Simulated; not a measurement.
# Ba2ZnClO2, PBE: a self-consistent calculation at fixed positions

Program: an electronic-structure code (development build), plane waves with its own PAW datasets. The cell is a known structure type with other elements put in, then strained and with its atoms displaced. It was generated, and needn't be a real material.

## Input

Lengths are in Å, energies in eV and positions fractional. Keys for the starting density, mixing and convergence are left out.

```yaml
crystal:
  lattice:
    - [2.19428, 3.707159, -0.024545]
    - [-2.060134, 3.629709, -0.071628]
    - [0.06044, -2.569635, 9.574092]
  atoms:
    - { symbol: Ba, position: [0.253586, 0.248163, 0.766496] }
    - { symbol: Ba, position: [0.735617, 0.749528, 0.240189] }
    - { symbol: Zn, position: [0.472282, 0.50428, 0.497994] }
    - { symbol: Cl, position: [0.028737, 0.97802, 0.99632] }
    - { symbol: O, position: [0.43873, 0.44368, 0.309789] }
    - { symbol: O, position: [0.556941, 0.561996, 0.692425] }
kpoints:
  mp_grid: { grid: [5, 5, 2], shift: [0.0, 0.0, 0.0] }
magnetization:
  spin_polarized: false
scf:
  occupations: { method: fermi_dirac, width: 0.011 }
  lower_state_search: "off"
hamiltonian:
  pseudopotentials: { kind: paw }
  xc: pbe
basis:
  ecutwfc: 420
```

## Result

- Free energy: -17439.6818 eV per cell, -2906.6136 eV per atom (its zero depends on the PAW datasets)
- Energy extrapolated to zero smearing: -17439.6803 eV per cell
- Valence electrons: 51
- k-points at the start of the run: 26
- Spin: not polarised

Electrons near each atom are the smooth valence density's integral over a sphere (radii in Å: Ba 1.40, Zn 1.40, Cl 1.28, O 0.95). The spheres may overlap, only waves up to 11 Å⁻¹ are summed, and the values aren't ionic charges.

| Atom | Electrons |
|---|---|
| Ba 1 | 7.43 |
| Ba 2 | 7.43 |
| Zn 3 | 11.86 |
| Cl 4 | 6.24 |
| O 5 | 5.69 |
| O 6 | 5.66 |

Long-wave Fourier components of the smooth valence density, as its integral over the cell times exp(-iG·r), in electrons:

| h k l | d, Å | Re | Im |
|---|---|---|---|
| 0 0 1 | 9.538 | -7.71 | 0.02 |
| 0 0 2 | 4.769 | -4.87 | 1.13 |
| 1 0 0 | 3.710 | -14.7 | -2.59 |
| 1 1 -1 | 3.648 | -14.0 | -1.58 |
| 1 0 -1 | 3.611 | 10.9 | 0.20 |
| 0 1 0 | 3.577 | -14.1 | 1.02 |
| 0 1 -1 | 3.537 | 11.1 | -0.18 |
| 1 1 0 | 3.528 | 11.7 | 0.76 |
| 1 0 1 | 3.322 | 20.8 | 1.10 |
| 1 1 -2 | 3.298 | 19.9 | 1.37 |
| 0 1 1 | 3.188 | 20.1 | 0.40 |
| 0 0 3 | 3.179 | 1.72 | -0.12 |
| 1 0 -2 | 3.120 | -1.36 | -2.07 |
| 0 1 -2 | 3.106 | -1.81 | 0.71 |

This state isn't known to be the ground state.
